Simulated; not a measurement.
# Co2C2O6, r2SCAN: a self-consistent calculation at fixed positions

Program: an electronic-structure code (development build), plane waves with its own PAW datasets. The cell is a slab in vacuum. It was generated, and needn't be a real material.

## Input

Lengths are in Å, energies in eV and positions fractional. Keys for the starting density, mixing and convergence are left out.

```yaml
crystal:
  lattice:
    - [5.725757, 0.0, 0.0]
    - [0.061053, 4.638751, 0.0]
    - [0.0, 0.0, 19.62626428]
  atoms:
    - { symbol: Co, position: [0.795115, 0.646145, 0.52538198], spin: 1.51 }
    - { symbol: Co, position: [0.287752, 0.148529, 0.5267706], spin: 1.51 }
    - { symbol: C, position: [0.705613, 0.168726, 0.43497242] }
    - { symbol: C, position: [0.205026, 0.676973, 0.43403388] }
    - { symbol: O, position: [0.702773, 0.453548, 0.43309312] }
    - { symbol: O, position: [0.617441, 0.02339, 0.48460814] }
    - { symbol: O, position: [0.471035, 0.479572, 0.56690688] }
    - { symbol: O, position: [0.198422, 0.396025, 0.4359193] }
    - { symbol: O, position: [0.975763, 0.272401, 0.5645775] }
    - { symbol: O, position: [0.112138, 0.786484, 0.48167291] }
kpoints:
  mp_grid: { grid: [3, 4, 1], shift: [0.5, 0.5, 0.0] }
magnetization:
  spin_polarized: true
scf:
  occupations: { method: fermi_dirac, width: 0.0694 }
  lower_state_search: "off"
hamiltonian:
  pseudopotentials: { kind: paw }
  xc: r2scan
efield:
  axis: 3
  dipole_correction: true
  amplitude: -0.09
basis:
  ecutwfc: 500
```

## Result

- Free energy: -14164.6207 eV per cell, -1416.4621 eV per atom (its zero depends on the PAW datasets)
- Valence electrons: 78
- Spin: collinear
- Total spin moment of the cell: about 6.0 μB

Electrons near each atom are the smooth valence density's integral over a sphere (radii in Å: Co 1.39, C 1.06, O 0.95). The spheres may overlap, only waves up to 11 Å⁻¹ are summed, and the values aren't ionic charges. The spin moments are the program's own, from other spheres that don't overlap.

| Atom | Electrons | Spin moment, μB |
|---|---|---|
| Co 1 | 15.99 | 2.63 |
| Co 2 | 16.17 | 2.66 |
| C 3 | 4.77 | -0.19 |
| C 4 | 5.32 | -0.16 |
| O 5 | 5.82 | -0.06 |
| O 6 | 5.93 | -0.04 |
| O 7 | 5.40 | 0.87 |
| O 8 | 5.86 | -0.06 |
| O 9 | 5.42 | 0.83 |
| O 10 | 6.12 | -0.02 |

Long-wave Fourier components of the smooth valence density, as the integral over the cell of the density times exp(-iG·r), in electrons:

| h k l | d, Å | Re | Im |
|---|---|---|---|
| 0 0 1 | 19.626 | -74.1 | 1.10 |
| 0 0 2 | 9.813 | 63.1 | -2.62 |
| 0 0 3 | 6.542 | -47.7 | 4.78 |
| 1 0 0 | 5.725 | 0.99 | -0.18 |
| 1 0 1 | 5.496 | -0.74 | 0.05 |
| 1 0 -1 | 5.496 | -1.27 | 0.28 |
| 1 0 2 | 4.945 | 0.56 | 0.09 |
| 1 0 -2 | 4.945 | 1.47 | -0.28 |
| 0 0 4 | 4.907 | 30.8 | -7.51 |
| 0 1 0 | 4.639 | -9.17 | -6.59 |
| 0 1 1 | 4.514 | 9.01 | 6.26 |
| 0 1 -1 | 4.514 | 6.64 | 5.08 |
| 1 0 3 | 4.308 | -0.49 | -0.20 |
| 1 0 -3 | 4.308 | -1.51 | 0.15 |

This state isn't known to be the ground state.
